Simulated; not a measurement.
# As8Pa4, a composed functional: a self-consistent calculation at fixed positions

Program: an electronic-structure code (development build), plane waves with its own PAW datasets. The cell is a known structure type with other elements put in, at an estimated volume. It was generated, and needn't be a real material.

## Input

Lengths are in Å, energies in eV and positions fractional. Keys for the starting density, mixing and convergence are left out.

```yaml
crystal:
  lattice:
    - [3.027904, 4.9636, 0.0]
    - [3.027904, -4.9636, 0.0]
    - [0.0, 0.0, -9.148597]
  atoms:
    - { symbol: As, position: [0.0, 0.0, 0.0] }
    - { symbol: As, position: [0.0, 0.0, 0.5] }
    - { symbol: Pa, position: [0.333, 0.667, 0.937] }
    - { symbol: Pa, position: [0.667, 0.333, 0.437] }
    - { symbol: Pa, position: [0.667, 0.333, 0.063] }
    - { symbol: Pa, position: [0.333, 0.667, 0.563] }
    - { symbol: As, position: [0.333, 0.167, 0.75] }
    - { symbol: As, position: [0.667, 0.833, 0.25] }
    - { symbol: As, position: [0.167, 0.333, 0.25] }
    - { symbol: As, position: [0.833, 0.667, 0.75] }
    - { symbol: As, position: [0.833, 0.167, 0.75] }
    - { symbol: As, position: [0.167, 0.833, 0.25] }
kpoints:
  mp_grid: { grid: [4, 4, 2], shift: [0.5, 0.5, 0.0] }
magnetization:
  spin_polarized: false
scf:
  occupations: { method: gaussian, width: 0.0175 }
  lower_state_search: "off"
hamiltonian:
  pseudopotentials: { kind: paw }
  xc: { exchange: r2scan, correlation: pbe }
basis:
  ecutwfc: 500
```

## Result

- Free energy: -93531.9631 eV per cell, -7794.3303 eV per atom (its zero depends on the PAW datasets)
- Energy extrapolated to zero smearing: -93531.9613 eV per cell
- Valence electrons: 172
- k-points at the start of the run: 12
- Spin: not polarised

Electrons near each atom are the smooth valence density's integral over a sphere (radii in Å: As 1.40, Pa 1.40). The spheres may overlap, only waves up to 11 Å⁻¹ are summed, and the values aren't ionic charges.

| Atom | Electrons |
|---|---|
| As 1 | 13.95 |
| As 2 | 13.95 |
| Pa 3 | 9.58 |
| Pa 4 | 9.58 |
| Pa 5 | 9.58 |
| Pa 6 | 9.58 |
| As 7 | 13.96 |
| As 8 | 13.96 |
| As 9 | 13.96 |
| As 10 | 13.96 |
| As 11 | 13.96 |
| As 12 | 13.96 |

Long-wave Fourier components of the smooth valence density, as its integral over the cell times exp(-iG·r), in electrons:

| h k l | d, Å | Re | Im |
|---|---|---|---|
| 0 1 0 | 5.170 | 20.8 | 0.00 |
| 1 0 0 | 5.170 | 20.8 | 0.00 |
| 1 -1 0 | 4.964 | 20.8 | 0.00 |
| 0 0 2 | 4.574 | -27.0 | 0.00 |
| 0 1 1 | 4.501 | 10.8 | 0.00 |
| 0 1 -1 | 4.501 | -10.8 | 0.00 |
| 1 0 1 | 4.501 | -10.8 | 0.00 |
| 1 0 -1 | 4.501 | 10.8 | 0.00 |
| 1 -1 1 | 4.363 | 10.9 | 0.00 |
| 1 -1 -1 | 4.363 | -10.9 | 0.00 |
| 0 1 2 | 3.426 | 3.01 | 0.00 |
| 0 1 -2 | 3.426 | 3.01 | 0.00 |
| 1 0 2 | 3.426 | 3.01 | 0.00 |
| 1 0 -2 | 3.426 | 3.01 | 0.00 |

This state isn't known to be the ground state.
